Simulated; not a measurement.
# Cu2Ru4S8, PBEsol: a self-consistent calculation at fixed positions

Program: an electronic-structure code (development build), plane waves with its own PAW datasets. The cell is a slab in vacuum. It was generated, and needn't be a real material.

## Input

Lengths are in Å, energies in eV and positions fractional. Keys for the starting density, mixing and convergence are left out.

```yaml
crystal:
  lattice:
    - [7.207471, 0.0, 0.0]
    - [3.5133, -6.220044, 0.0]
    - [0.0, 0.0, 13.149021]
  atoms:
    - { symbol: Cu, position: [0.167971, 0.152587, 0.201298] }
    - { symbol: Cu, position: [0.495019, 0.485448, 0.307262] }
    - { symbol: Ru, position: [0.685569, 0.625666, 0.056528] }
    - { symbol: Ru, position: [0.176683, 0.634373, 0.046291] }
    - { symbol: Ru, position: [0.673382, 0.164639, 0.02984] }
    - { symbol: Ru, position: [0.821436, 0.807396, 0.273156] }
    - { symbol: S, position: [0.678595, 0.660975, 0.3726] }
    - { symbol: S, position: [0.53359, 0.969506, 0.169499] }
    - { symbol: S, position: [0.678426, 0.097619, 0.380208] }
    - { symbol: S, position: [0.18574, 0.126266, 0.394155] }
    - { symbol: S, position: [0.159024, 0.645971, 0.380162] }
    - { symbol: S, position: [0.015529, 0.958796, 0.176252] }
    - { symbol: S, position: [0.496628, 0.506859, 0.148854] }
    - { symbol: S, position: [0.97939, 0.510508, 0.145904] }
kpoints:
  mp_grid: { grid: [3, 3, 1], shift: [0.5, 0.5, 0.0] }
magnetization:
  spin_polarized: false
scf:
  occupations: { method: methfessel_paxton, width: 0.0126 }
  lower_state_search: "off"
hamiltonian:
  pseudopotentials: { kind: paw }
  xc: pbesol
basis:
  ecutwfc: 420
```

## Result

- Free energy: -43510.1845 eV per cell, -3107.8703 eV per atom (its zero depends on the PAW datasets)
- Energy extrapolated to zero smearing: -43510.1843 eV per cell
- Valence electrons: 150
- k-points at the start of the run: 5
- Spin: not polarised

Electrons near each atom are the smooth valence density's integral over a sphere (radii in Å: Cu 1.40, Ru 1.40, S 1.32). The spheres may overlap, only waves up to 11 Å⁻¹ are summed, and the values aren't ionic charges.

| Atom | Electrons |
|---|---|
| Cu 1 | 18.61 |
| Cu 2 | 18.68 |
| Ru 3 | 15.06 |
| Ru 4 | 14.79 |
| Ru 5 | 14.54 |
| Ru 6 | 15.38 |
| S 7 | 5.18 |
| S 8 | 5.27 |
| S 9 | 5.08 |
| S 10 | 4.81 |
| S 11 | 5.02 |
| S 12 | 5.19 |
| S 13 | 5.48 |
| S 14 | 5.49 |

Long-wave Fourier components of the smooth valence density, as its integral over the cell times exp(-iG·r), in electrons:

| h k l | d, Å | Re | Im |
|---|---|---|---|
| 0 0 1 | 13.149 | 36.5 | -98.3 |
| 0 0 2 | 6.574 | -12.4 | -14.9 |
| 1 0 0 | 6.276 | -8.21 | 10.7 |
| 0 1 0 | 6.220 | -12.8 | 9.79 |
| 1 1 0 | 6.197 | 5.54 | 9.44 |
| 1 0 1 | 5.664 | 3.60 | 10.2 |
| 1 0 -1 | 5.664 | 0.16 | 3.28 |
| 0 1 1 | 5.623 | -0.03 | 7.12 |
| 0 1 -1 | 5.623 | -10.8 | -2.93 |
| 1 1 1 | 5.606 | 0.64 | 4.83 |
| 1 1 -1 | 5.606 | 2.07 | 4.07 |
| 1 0 2 | 4.540 | -8.63 | -1.62 |
| 1 0 -2 | 4.540 | 1.51 | 21.2 |
| 0 1 2 | 4.518 | -11.4 | -0.70 |

This state isn't known to be the ground state.
